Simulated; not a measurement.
# Cr2Sb2, revPBE: a self-consistent calculation at fixed positions

Program: an electronic-structure code (development build), plane waves with its own PAW datasets. The cell is a slab in vacuum. It was generated, and needn't be a real material.

## Input

Lengths are in Å, energies in eV and positions fractional. Keys for the starting density, mixing and convergence are left out.

```yaml
crystal:
  lattice:
    - [4.106585, 0.0, 0.0]
    - [2.241019, 3.567986, 0.0]
    - [0.0, 0.0, 21.12972253]
  atoms:
    - { symbol: Cr, position: [0.030792, 0.990238, 0.53443534] }
    - { symbol: Cr, position: [3.5e-05, 0.010794, 0.40227694] }
    - { symbol: Sb, position: [0.337044, 0.33573, 0.59772307] }
    - { symbol: Sb, position: [0.665448, 0.682364, 0.47378861] }
kpoints:
  mp_grid: { grid: [5, 5, 1], shift: [0.0, 0.0, 0.0] }
magnetization:
  spin_polarized: false
scf:
  occupations: { method: cold, width: 0.2511 }
  lower_state_search: "off"
hamiltonian:
  pseudopotentials: { kind: paw }
  xc: revpbe
efield:
  axis: 3
  dipole_correction: true
basis:
  ecutwfc: 420
```

## Result

- Free energy: -19738.1745 eV per cell, -4934.5436 eV per atom (its zero depends on the PAW datasets)
- Energy extrapolated to zero smearing: -19738.1738 eV per cell
- Valence electrons: 58
- k-points at the start of the run: 13
- Spin: not polarised

Electrons near each atom are the smooth valence density's integral over a sphere (radii in Å: Cr 1.40, Sb 1.40). The spheres may overlap, only waves up to 11 Å⁻¹ are summed, and the values aren't ionic charges.

| Atom | Electrons |
|---|---|
| Cr 1 | 13.35 |
| Cr 2 | 12.86 |
| Sb 3 | 13.05 |
| Sb 4 | 13.18 |

Long-wave Fourier components of the smooth valence density, as the integral over the cell of the density times exp(-iG·r), in electrons:

| h k l | d, Å | Re | Im |
|---|---|---|---|
| 0 0 1 | 21.130 | -51.6 | 1.11 |
| 0 0 2 | 10.565 | 35.0 | -1.79 |
| 0 0 3 | 7.043 | -15.1 | 1.90 |
| 0 0 4 | 5.282 | -1.25 | -1.68 |
| 0 0 5 | 4.226 | 9.54 | 1.53 |
| 1 1 0 | 3.639 | 10.1 | -1.43 |
| 1 1 1 | 3.586 | -15.5 | -2.61 |
| 1 1 -1 | 3.586 | -2.29 | 8.15 |
| 0 1 0 | 3.568 | 11.3 | 0.50 |
| 0 0 6 | 3.522 | -9.34 | -1.59 |
| 0 1 1 | 3.518 | -4.25 | -7.87 |
| 0 1 -1 | 3.518 | -16.0 | 3.80 |
| 1 0 0 | 3.478 | 9.99 | -1.92 |
| 1 1 2 | 3.441 | 16.6 | 1.55 |

This state isn't known to be the ground state. Spin polarisation was switched off, and a magnetic state may lie much lower.
